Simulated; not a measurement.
# OsSc3C4, HSE06: a self-consistent calculation at fixed positions

Program: an electronic-structure code (development build), plane waves with its own PAW datasets. The cell is a known structure type with other elements put in, then strained and with its atoms displaced. It was generated, and needn't be a real material.

## Input

Lengths are in Å, energies in eV and positions fractional. Keys for the starting density, mixing and convergence are left out.

```yaml
crystal:
  lattice:
    - [-0.010366, 4.430318, -0.015042]
    - [3.409464, -0.00797, 0.005409]
    - [1.689839, 2.231936, -6.120416]
  atoms:
    - { symbol: Os, position: [0.990556, 0.511032, 0.001232] }
    - { symbol: Sc, position: [0.505752, 0.007823, 0.997748] }
    - { symbol: Sc, position: [0.817963, 0.790914, 0.371895] }
    - { symbol: Sc, position: [0.199382, 0.193427, 0.625322] }
    - { symbol: C, position: [0.492177, 0.628879, 0.73664] }
    - { symbol: C, position: [0.782941, 0.652993, 0.755181] }
    - { symbol: C, position: [0.516685, 0.393984, 0.252634] }
    - { symbol: C, position: [0.22797, 0.369964, 0.249495] }
kpoints:
  mp_grid: { grid: [3, 4, 2], shift: [0, 0, 0] }
magnetization:
  spin_polarized: false
scf:
  occupations: { method: fermi_dirac }
hamiltonian:
  pseudopotentials: { kind: paw }
  xc: hse06
basis:
  ecutwfc: 420
```

## Result

The hybrid ran on the mesh above. Its free energy and density were then corrected to a 4×6×3 mesh, by adding the change that a PBE run showed between the two meshes.

- Free energy: -18800.7911 eV per cell, -2350.0989 eV per atom (its zero depends on the PAW datasets)
- Valence electrons: 65
- k-points at the start of the run: 14
- Spin: not polarised

Electrons near each atom are the smooth valence density's integral over a sphere (radii in Å: Os 1.40, Sc 1.40, C 1.06). The spheres may overlap, only waves up to 11 Å⁻¹ are summed, and the values aren't ionic charges.

| Atom | Electrons |
|---|---|
| Os 1 | 15.24 |
| Sc 2 | 10.04 |
| Sc 3 | 9.79 |
| Sc 4 | 9.79 |
| C 5 | 4.31 |
| C 6 | 4.38 |
| C 7 | 4.46 |
| C 8 | 4.44 |

Long-wave Fourier components of the smooth valence density, as its integral over the cell times exp(-iG·r), in electrons:

| h k l | d, Å | Re | Im |
|---|---|---|---|
| 0 0 1 | 6.115 | 9.89 | -0.09 |
| 1 0 1 | 4.174 | 5.27 | 0.78 |
| 1 0 0 | 4.156 | 4.65 | 0.81 |
| 0 1 0 | 3.287 | -6.07 | 1.07 |
| 0 1 1 | 3.281 | -3.98 | 1.41 |
| 0 0 2 | 3.058 | 5.94 | -0.16 |
| 1 0 2 | 3.010 | -5.45 | 1.17 |
| 1 0 -1 | 2.990 | -4.32 | 1.61 |
| 1 -1 0 | 2.708 | 3.47 | -2.09 |
| 1 1 1 | 2.696 | 2.03 | 0.19 |
| 0 1 -1 | 2.619 | -5.95 | -0.81 |
| 0 1 2 | 2.611 | -6.88 | -0.45 |
| 1 -1 1 | 2.482 | -20.3 | -0.46 |
| 1 -1 -1 | 2.470 | -19.4 | -0.33 |

This state isn't known to be the ground state.
